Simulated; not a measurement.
# Co4C4O12, PBE +U: a self-consistent calculation at fixed positions

Program: an electronic-structure code (development build), plane waves with its own PAW datasets. The cell matches entry 1548825 of the Crystallography Open Database, at 1.013 times its volume per atom.

## Input

Lengths are in Å, energies in eV and positions fractional. Keys for the starting density, mixing and convergence are left out.

```yaml
crystal:
  lattice:
    - [0.0, 2.70339552, 10.01942764]
    - [4.68240358, 0.0, 0.0]
    - [0.0, -2.70338548, 5.00971382]
  atoms:
    - { symbol: Co, position: [0.0, 0.0, 0.0], spin: 3.0 }
    - { symbol: Co, position: [0.5, 0.5, 0.0], spin: 3.0 }
    - { symbol: Co, position: [0.0, 0.5, 0.5], spin: -3.0 }
    - { symbol: Co, position: [0.5, 0.0, 0.5], spin: -3.0 }
    - { symbol: C, position: [0.25, 0.0, 0.25] }
    - { symbol: C, position: [0.75, 0.5, 0.25] }
    - { symbol: C, position: [0.25, 0.5, 0.75] }
    - { symbol: C, position: [0.75, 0.0, 0.75] }
    - { symbol: O, position: [0.25, 0.2766, 0.25] }
    - { symbol: O, position: [0.75, 0.7766, 0.25] }
    - { symbol: O, position: [0.3883, 0.8617, 0.9734] }
    - { symbol: O, position: [0.8883, 0.3617, 0.9734] }
    - { symbol: O, position: [0.1117, 0.8617, 0.5266] }
    - { symbol: O, position: [0.6117, 0.3617, 0.5266] }
    - { symbol: O, position: [0.25, 0.2234, 0.75] }
    - { symbol: O, position: [0.75, 0.7234, 0.75] }
    - { symbol: O, position: [0.1117, 0.6383, 0.0266] }
    - { symbol: O, position: [0.6117, 0.1383, 0.0266] }
    - { symbol: O, position: [0.3883, 0.6383, 0.4734] }
    - { symbol: O, position: [0.8883, 0.1383, 0.4734] }
kpoints:
  mp_grid: { grid: [3, 4, 5], shift: [0.5, 0.5, 0.5] }
magnetization:
  spin_polarized: true
scf:
  occupations: { method: fermi_dirac, width: 0.1015 }
hamiltonian:
  pseudopotentials: { kind: paw }
  xc: pbe
  hubbard:
    projectors: all-electron-ortho-atomic
    sites: [{ species: Co, l: d, u_eff: 6.25 }]
basis:
  ecutwfc: 420
```

## Result

- Free energy: -28306.1273 eV per cell, -1415.3064 eV per atom (its zero depends on the PAW datasets)
- Energy extrapolated to zero smearing: -28306.1273 eV per cell
- Valence electrons: 156
- k-points at the start of the run: 30
- Spin: collinear
- Total spin moment of the cell: about 0.0 μB

Electrons near each atom are the smooth valence density's integral over a sphere (radii in Å: Co 1.39, C 1.06, O 0.95). The spheres may overlap, only waves up to 11 Å⁻¹ are summed, and the values aren't ionic charges. The spin moments are the program's own, from other spheres that don't overlap.

| Atom | Electrons | Spin moment, μB |
|---|---|---|
| Co 1 | 16.28 | 2.65 |
| Co 2 | 16.28 | 2.65 |
| Co 3 | 16.28 | -2.65 |
| Co 4 | 16.28 | -2.65 |
| C 5 | 5.83 | 0.00 |
| C 6 | 5.83 | 0.00 |
| C 7 | 5.83 | 0.00 |
| C 8 | 5.83 | 0.00 |
| O 9 | 5.98 | 0.00 |
| O 10 | 5.98 | 0.00 |
| O 11 | 5.98 | 0.00 |
| O 12 | 5.98 | 0.00 |
| O 13 | 5.98 | 0.00 |
| O 14 | 5.98 | 0.00 |
| O 15 | 5.98 | 0.00 |
| O 16 | 5.98 | 0.00 |
| O 17 | 5.98 | 0.00 |
| O 18 | 5.98 | 0.00 |
| O 19 | 5.98 | 0.00 |
| O 20 | 5.98 | 0.00 |

Long-wave Fourier components of the smooth valence density, as its integral over the cell times exp(-iG·r), in electrons:

| h k l | d, Å | Re | Im |
|---|---|---|---|
| 2 0 0 | 3.569 | 30.9 | 0.00 |
| 1 1 1 | 3.569 | 30.9 | 0.00 |
| 1 -1 1 | 3.569 | 30.9 | 0.00 |
| 3 1 1 | 2.756 | 65.9 | 0.00 |
| 3 -1 1 | 2.756 | 65.9 | 0.00 |
| 2 0 2 | 2.756 | 65.9 | 0.00 |
| 4 0 2 | 2.505 | -8.21 | 0.00 |
| 1 1 -1 | 2.341 | 29.9 | 0.00 |
| 1 -1 -1 | 2.341 | 29.9 | 0.00 |
| 0 2 0 | 2.341 | 29.9 | 0.00 |
| 3 1 0 | 2.121 | 30.1 | 0.00 |
| 3 -1 0 | 2.121 | -30.1 | 0.00 |
| 1 1 2 | 2.121 | 30.1 | 0.00 |
| 1 -1 2 | 2.121 | -30.1 | 0.00 |

This state isn't known to be the ground state.
